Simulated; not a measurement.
# K4Ag2Sb2, r2SCAN: a self-consistent calculation at fixed positions

Program: an electronic-structure code (development build), plane waves with its own PAW datasets. The cell matches entry 7209345 of the Crystallography Open Database, at 0.990 times its volume per atom.

## Input

Lengths are in Å, energies in eV and positions fractional. Keys for the starting density, mixing and convergence are left out.

```yaml
crystal:
  lattice:
    - [5.20213773, 4.13081626, 0.0]
    - [5.20213773, -4.13081626, 0.0]
    - [0.0, 0.0, -6.25851053]
  atoms:
    - { symbol: K, position: [0.6822, 0.9744, 0.76] }
    - { symbol: K, position: [0.3178, 0.0256, 0.26] }
    - { symbol: K, position: [0.9744, 0.6822, 0.24] }
    - { symbol: K, position: [0.0256, 0.3178, 0.74] }
    - { symbol: Ag, position: [0.5023, 0.5023, 0.0] }
    - { symbol: Ag, position: [0.4977, 0.4977, 0.5] }
    - { symbol: Sb, position: [0.237, 0.763, 0.75] }
    - { symbol: Sb, position: [0.763, 0.237, 0.25] }
kpoints:
  mp_grid: { grid: [3, 3, 3], shift: [0.0, 0.0, 0.5] }
magnetization:
  spin_polarized: false
scf:
  occupations: { method: fermi_dirac, width: 0.0165 }
  lower_state_search: "off"
hamiltonian:
  pseudopotentials: { kind: paw }
  xc: r2scan
basis:
  ecutwfc: 500
```

## Result

- Free energy: -34380.1017 eV per cell, -4297.5127 eV per atom (its zero depends on the PAW datasets)
- Energy extrapolated to zero smearing: -34380.1017 eV per cell
- Valence electrons: 104
- k-points at the start of the run: 8
- Spin: not polarised

Electrons near each atom are the smooth valence density's integral over a sphere (radii in Å: K 1.40, Ag 1.40, Sb 1.40). The spheres may overlap, only waves up to 11 Å⁻¹ are summed, and the values aren't ionic charges.

| Atom | Electrons |
|---|---|
| K 1 | 7.83 |
| K 2 | 7.83 |
| K 3 | 7.83 |
| K 4 | 7.83 |
| Ag 5 | 18.08 |
| Ag 6 | 18.08 |
| Sb 7 | 13.20 |
| Sb 8 | 13.20 |

Long-wave Fourier components of the smooth valence density, as the integral over the cell of the density times exp(-iG·r), in electrons:

| h k l | d, Å | Re | Im |
|---|---|---|---|
| 0 1 0 | 6.470 | -23.6 | 0.00 |
| 1 0 0 | 6.470 | -23.6 | 0.00 |
| 1 1 0 | 5.202 | 42.2 | 0.00 |
| 0 1 1 | 4.498 | -13.5 | 1.34 |
| 0 1 -1 | 4.498 | 13.5 | 1.34 |
| 1 0 1 | 4.498 | 13.5 | 1.34 |
| 1 0 -1 | 4.498 | -13.5 | 1.34 |
| 1 -1 0 | 4.131 | 1.41 | 0.00 |
| 1 1 1 | 4.001 | 0.00 | 0.44 |
| 1 1 -1 | 4.001 | 0.00 | 0.44 |
| 1 -1 1 | 3.448 | -18.4 | 0.00 |
| 1 -1 -1 | 3.448 | 18.4 | 0.00 |
| 0 2 0 | 3.235 | 11.2 | 0.00 |
| 2 0 0 | 3.235 | 11.2 | 0.00 |

This state isn't known to be the ground state.
